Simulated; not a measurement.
# Cs2Cr2Cl6, HSE06: a self-consistent calculation at fixed positions

Program: an electronic-structure code (development build), plane waves with its own PAW datasets. The cell matches entry 1524914 of the Crystallography Open Database, at 0.992 times its volume per atom.

## Input

Lengths are in Å, energies in eV and positions fractional. Keys for the starting density, mixing and convergence are left out.

```yaml
crystal:
  lattice:
    - [3.618508, 6.267439, 0.0]
    - [-3.618508, 6.267439, 0.0]
    - [0.0, 0.0, 6.207716]
  atoms:
    - { symbol: Cs, position: [0.3333, 0.3334, 0.75] }
    - { symbol: Cs, position: [0.6666, 0.6667, 0.25] }
    - { symbol: Cr, position: [0.0, 0.0, 0.0014] }
    - { symbol: Cr, position: [0.0, 0.0, 0.5014] }
    - { symbol: Cl, position: [0.1572, 0.6856, 0.2772] }
    - { symbol: Cl, position: [0.3144, 0.8428, 0.7772] }
    - { symbol: Cl, position: [0.1572, 0.1572, 0.2772] }
    - { symbol: Cl, position: [0.8428, 0.3144, 0.7772] }
    - { symbol: Cl, position: [0.6856, 0.1572, 0.2772] }
    - { symbol: Cl, position: [0.8428, 0.8428, 0.7772] }
kpoints:
  mp_grid: { grid: [2, 2, 2], shift: [0, 0, 0] }
magnetization:
  spin_polarized: false
scf:
  occupations: { method: gaussian, width: 0.0584 }
hamiltonian:
  pseudopotentials: { kind: paw }
  xc: hse06
basis:
  ecutwfc: 420
```

## Result

The hybrid ran on the mesh above. Its free energy and density were then corrected to a 3×3×3 mesh, by adding the change that a PBE run showed between the two meshes.

- Free energy: -24596.8578 eV per cell, -2459.6858 eV per atom (its zero depends on the PAW datasets)
- Valence electrons: 88
- k-points at the start of the run: 6
- Spin: not polarised

Electrons near each atom are the smooth valence density's integral over a sphere (radii in Å: Cs 1.40, Cr 1.40, Cl 1.28). The spheres may overlap, only waves up to 11 Å⁻¹ are summed, and the values aren't ionic charges.

| Atom | Electrons |
|---|---|
| Cs 1 | 6.69 |
| Cs 2 | 6.69 |
| Cr 3 | 13.04 |
| Cr 4 | 13.04 |
| Cl 5 | 6.26 |
| Cl 6 | 6.26 |
| Cl 7 | 6.26 |
| Cl 8 | 6.26 |
| Cl 9 | 6.26 |
| Cl 10 | 6.26 |

Long-wave Fourier components of the smooth valence density, as its integral over the cell times exp(-iG·r), in electrons:

| h k l | d, Å | Re | Im |
|---|---|---|---|
| 0 1 0 | 6.267 | 26.7 | 0.00 |
| 1 0 0 | 6.267 | 26.7 | 0.00 |
| 1 1 0 | 6.267 | 26.7 | 0.00 |
| 0 1 1 | 4.410 | 1.36 | 1.33 |
| 0 1 -1 | 4.410 | -1.36 | 1.34 |
| 1 0 1 | 4.410 | 1.36 | 1.34 |
| 1 0 -1 | 4.410 | -1.36 | 1.33 |
| 1 1 1 | 4.410 | -1.37 | -1.33 |
| 1 1 -1 | 4.410 | 1.37 | -1.33 |
| 1 -1 0 | 3.619 | 20.2 | 0.01 |
| 1 2 0 | 3.619 | 20.2 | 0.00 |
| 2 1 0 | 3.619 | 20.2 | 0.00 |
| 0 2 0 | 3.134 | 4.77 | 0.00 |
| 2 0 0 | 3.134 | 4.77 | 0.00 |

This state isn't known to be the ground state.
